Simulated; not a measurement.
# Cu2S2, PBE +U: a self-consistent calculation at fixed positions

Program: an electronic-structure code (development build), plane waves with its own PAW datasets. The cell is a known structure type with other elements put in, at an estimated volume. It was generated, and needn't be a real material.

## Input

Lengths are in Å, energies in eV and positions fractional. Keys for the starting density, mixing and convergence are left out.

```yaml
crystal:
  lattice:
    - [5.06270332, 2.53135166, 2.53135166]
    - [2.53135166, 5.06270332, 2.53135166]
    - [2.53135166, 2.53135166, 5.06270332]
  atoms:
    - { symbol: Cu, position: [0.0, 0.0, 0.0], spin: 1.0 }
    - { symbol: Cu, position: [0.5, 0.5, 0.5], spin: 1.0 }
    - { symbol: S, position: [0.25, 0.25, 0.25] }
    - { symbol: S, position: [0.75, 0.75, 0.75] }
kpoints:
  mp_grid: { grid: [6, 6, 6], shift: [0.5, 0.5, 0.5] }
magnetization:
  spin_polarized: true
scf:
  occupations: { method: fermi_dirac }
hamiltonian:
  pseudopotentials: { kind: paw }
  xc: pbe
  hubbard:
    projectors: all-electron-ortho-atomic
    sites: [{ species: Cu, l: d, u_eff: 5.89 }]
basis:
  ecutwfc: 420
```

## Result

- Free energy: -15052.9238 eV per cell, -3763.2309 eV per atom (its zero depends on the PAW datasets)
- Energy extrapolated to zero smearing: -15052.8804 eV per cell
- Valence electrons: 50
- k-points at the start of the run: 28
- Spin: collinear, with every site's spin moment under 0.01 μB

Electrons near each atom are the smooth valence density's integral over a sphere (radii in Å: Cu 1.40, S 1.32). The spheres may overlap, only waves up to 11 Å⁻¹ are summed, and the values aren't ionic charges.

| Atom | Electrons |
|---|---|
| Cu 1 | 18.40 |
| Cu 2 | 18.40 |
| S 3 | 5.21 |
| S 4 | 5.21 |

Long-wave Fourier components of the smooth valence density, as its integral over the cell times exp(-iG·r), in electrons:

| h k l | d, Å | Re | Im |
|---|---|---|---|
| 0 1 1 | 2.923 | 23.9 | 0.00 |
| 1 0 1 | 2.923 | 23.9 | 0.00 |
| 1 1 0 | 2.923 | 23.9 | 0.00 |
| 2 2 2 | 2.923 | 23.9 | 0.00 |
| 1 1 2 | 2.531 | 30.3 | 0.00 |
| 1 2 1 | 2.531 | 30.3 | 0.00 |
| 2 1 1 | 2.531 | 30.3 | 0.00 |
| 3 2 3 | 1.790 | 21.7 | 0.00 |
| 3 3 2 | 1.790 | 21.7 | 0.00 |
| 0 1 -1 | 1.790 | 21.6 | 0.00 |
| 1 0 -1 | 1.790 | 21.6 | 0.00 |
| 1 -1 0 | 1.790 | 21.6 | 0.00 |
| 2 3 3 | 1.790 | 21.7 | 0.00 |
| 3 2 1 | 1.526 | 17.7 | 0.00 |

This state isn't known to be the ground state.
